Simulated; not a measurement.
# ZnPtC6N6, PBE: a self-consistent calculation at fixed positions

Program: an electronic-structure code (development build), plane waves with its own PAW datasets. The cell is strained, with displaced atoms. It was generated, and needn't be a real material.

## Input

Lengths are in Å, energies in eV and positions fractional. Keys for the starting density, mixing and convergence are left out.

```yaml
crystal:
  lattice:
    - [-0.18334765, 5.22611544, 5.34453138]
    - [5.29141537, -0.19118634, 5.35237007]
    - [5.25928582, 5.20182458, -0.15905679]
  atoms:
    - { symbol: Zn, position: [0.50501654, 0.49569859, 0.49711391] }
    - { symbol: Pt, position: [0.00493936, 0.99847972, 0.99843996] }
    - { symbol: C, position: [0.19183289, 0.1903858, 0.81159418] }
    - { symbol: C, position: [0.80616438, 0.80461041, 0.19784014] }
    - { symbol: C, position: [0.80192486, 0.19591714, 0.19662751] }
    - { symbol: C, position: [0.19202817, 0.80926767, 0.80811616] }
    - { symbol: C, position: [0.18730838, 0.81087967, 0.19222396] }
    - { symbol: C, position: [0.80968077, 0.18906659, 0.80875562] }
    - { symbol: "N", position: [0.3001388, 0.29630386, 0.70488967] }
    - { symbol: "N", position: [0.701381, 0.70638361, 0.29760627] }
    - { symbol: "N", position: [0.70171372, 0.29716537, 0.29876403] }
    - { symbol: "N", position: [0.29656011, 0.69742321, 0.70634762] }
    - { symbol: "N", position: [0.2972858, 0.70454665, 0.29363676] }
    - { symbol: "N", position: [0.69971949, 0.2994923, 0.70520872] }
kpoints:
  mp_grid: { grid: [3, 3, 3], shift: [0.0, 0.5, 0.5] }
magnetization:
  spin_polarized: false
scf:
  occupations: { method: fermi_dirac }
  lower_state_search: "off"
hamiltonian:
  pseudopotentials: { kind: paw }
  xc: pbe
basis:
  ecutwfc: 420
```

## Result

- Free energy: -19646.4141 eV per cell, -1403.3153 eV per atom (its zero depends on the PAW datasets)
- Energy extrapolated to zero smearing: -19646.4141 eV per cell
- Valence electrons: 84
- k-points at the start of the run: 14
- Spin: not polarised

Electrons near each atom are the smooth valence density's integral over a sphere (radii in Å: Zn 1.40, Pt 1.40, C 1.06, N 1.02). The spheres may overlap, only waves up to 11 Å⁻¹ are summed, and the values aren't ionic charges.

| Atom | Electrons |
|---|---|
| Zn 1 | 11.25 |
| Pt 2 | 17.54 |
| C 3 | 4.62 |
| C 4 | 4.83 |
| C 5 | 4.88 |
| C 6 | 4.70 |
| C 7 | 4.84 |
| C 8 | 4.75 |
| N 9 | 5.29 |
| N 10 | 5.46 |
| N 11 | 5.50 |
| N 12 | 5.34 |
| N 13 | 5.41 |
| N 14 | 5.38 |

Long-wave Fourier components of the smooth valence density, as its integral over the cell times exp(-iG·r), in electrons:

| h k l | d, Å | Re | Im |
|---|---|---|---|
| 0 1 0 | 6.287 | 4.23 | -0.12 |
| 1 0 0 | 6.273 | 3.98 | -0.10 |
| 0 0 1 | 6.232 | 4.36 | -0.10 |
| 1 1 1 | 5.992 | 4.06 | -0.31 |
| 1 1 0 | 5.424 | 44.0 | -0.12 |
| 0 1 1 | 5.362 | 43.9 | 0.56 |
| 1 0 1 | 5.304 | 43.8 | -0.91 |
| 1 0 -1 | 3.870 | 14.2 | -1.34 |
| 0 1 -1 | 3.854 | 14.2 | 0.25 |
| 1 -1 0 | 3.851 | 14.5 | -1.35 |
| 1 2 1 | 3.759 | 14.2 | 0.41 |
| 2 1 1 | 3.733 | 14.2 | -0.54 |
| 1 1 2 | 3.696 | 13.8 | -0.02 |
| 1 1 -1 | 3.304 | 3.66 | -0.40 |

This state isn't known to be the ground state.
